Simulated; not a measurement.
# CdTaP2O6, PBE: a self-consistent calculation at fixed positions

Program: an electronic-structure code (development build), plane waves with its own PAW datasets. The cell is a known structure type with other elements put in, at an estimated volume. It was generated, and needn't be a real material.

## Input

Lengths are in Å, energies in eV and positions fractional. Keys for the starting density, mixing and convergence are left out.

```yaml
crystal:
  lattice:
    - [2.559878, 4.433836, 0.0]
    - [-2.559878, 4.433836, 0.0]
    - [0.0, -2.955891, 5.587759]
  atoms:
    - { symbol: Cd, position: [0.0, 0.0, 0.0] }
    - { symbol: Ta, position: [0.5, 0.5, 0.5] }
    - { symbol: P, position: [0.2435, 0.2435, 0.7305] }
    - { symbol: P, position: [0.7565, 0.7565, 0.2695] }
    - { symbol: O, position: [0.7618, 0.7662, 0.8367] }
    - { symbol: O, position: [0.3087, 0.7618, 0.8367] }
    - { symbol: O, position: [0.7662, 0.3087, 0.8367] }
    - { symbol: O, position: [0.2382, 0.2338, 0.1633] }
    - { symbol: O, position: [0.6913, 0.2382, 0.1633] }
    - { symbol: O, position: [0.2338, 0.6913, 0.1633] }
kpoints:
  mp_grid: { grid: [4, 4, 3], shift: [0.5, 0.5, 0.5] }
magnetization:
  spin_polarized: false
scf:
  occupations: { method: gaussian, width: 0.0952 }
  lower_state_search: "off"
hamiltonian:
  pseudopotentials: { kind: paw }
  xc: pbe
basis:
  ecutwfc: 420
```

## Result

- Free energy: -23080.7111 eV per cell, -2308.0711 eV per atom (its zero depends on the PAW datasets)
- Energy extrapolated to zero smearing: -23080.6980 eV per cell
- Valence electrons: 79
- k-points at the start of the run: 24
- Spin: not polarised

Electrons near each atom are the smooth valence density's integral over a sphere (radii in Å: Cd 1.40, Ta 1.40, P 1.39, O 0.95). The spheres may overlap, only waves up to 11 Å⁻¹ are summed, and the values aren't ionic charges.

| Atom | Electrons |
|---|---|
| Cd 1 | 21.01 |
| Ta 2 | 10.66 |
| P 3 | 3.68 |
| P 4 | 3.68 |
| O 5 | 5.58 |
| O 6 | 5.58 |
| O 7 | 5.58 |
| O 8 | 5.58 |
| O 9 | 5.58 |
| O 10 | 5.58 |

Long-wave Fourier components of the smooth valence density, as its integral over the cell times exp(-iG·r), in electrons:

| h k l | d, Å | Re | Im |
|---|---|---|---|
| 0 0 1 | 5.588 | 23.6 | 0.00 |
| 0 1 0 | 4.286 | 5.54 | 0.00 |
| 1 1 -1 | 4.286 | 5.55 | 0.00 |
| 1 0 0 | 4.286 | 5.54 | 0.00 |
| 0 1 -1 | 3.919 | 26.7 | 0.00 |
| 1 0 -1 | 3.919 | 26.7 | 0.00 |
| 1 1 0 | 3.919 | 26.7 | 0.00 |
| 1 1 -2 | 3.046 | 14.0 | 0.00 |
| 0 1 1 | 3.046 | 14.0 | 0.00 |
| 1 0 1 | 3.046 | 14.0 | 0.00 |
| 0 0 2 | 2.794 | 4.37 | 0.00 |
| 0 1 -2 | 2.674 | 15.4 | 0.00 |
| 1 0 -2 | 2.674 | 15.4 | 0.00 |
| 1 1 1 | 2.674 | 15.5 | 0.00 |

This state isn't known to be the ground state.
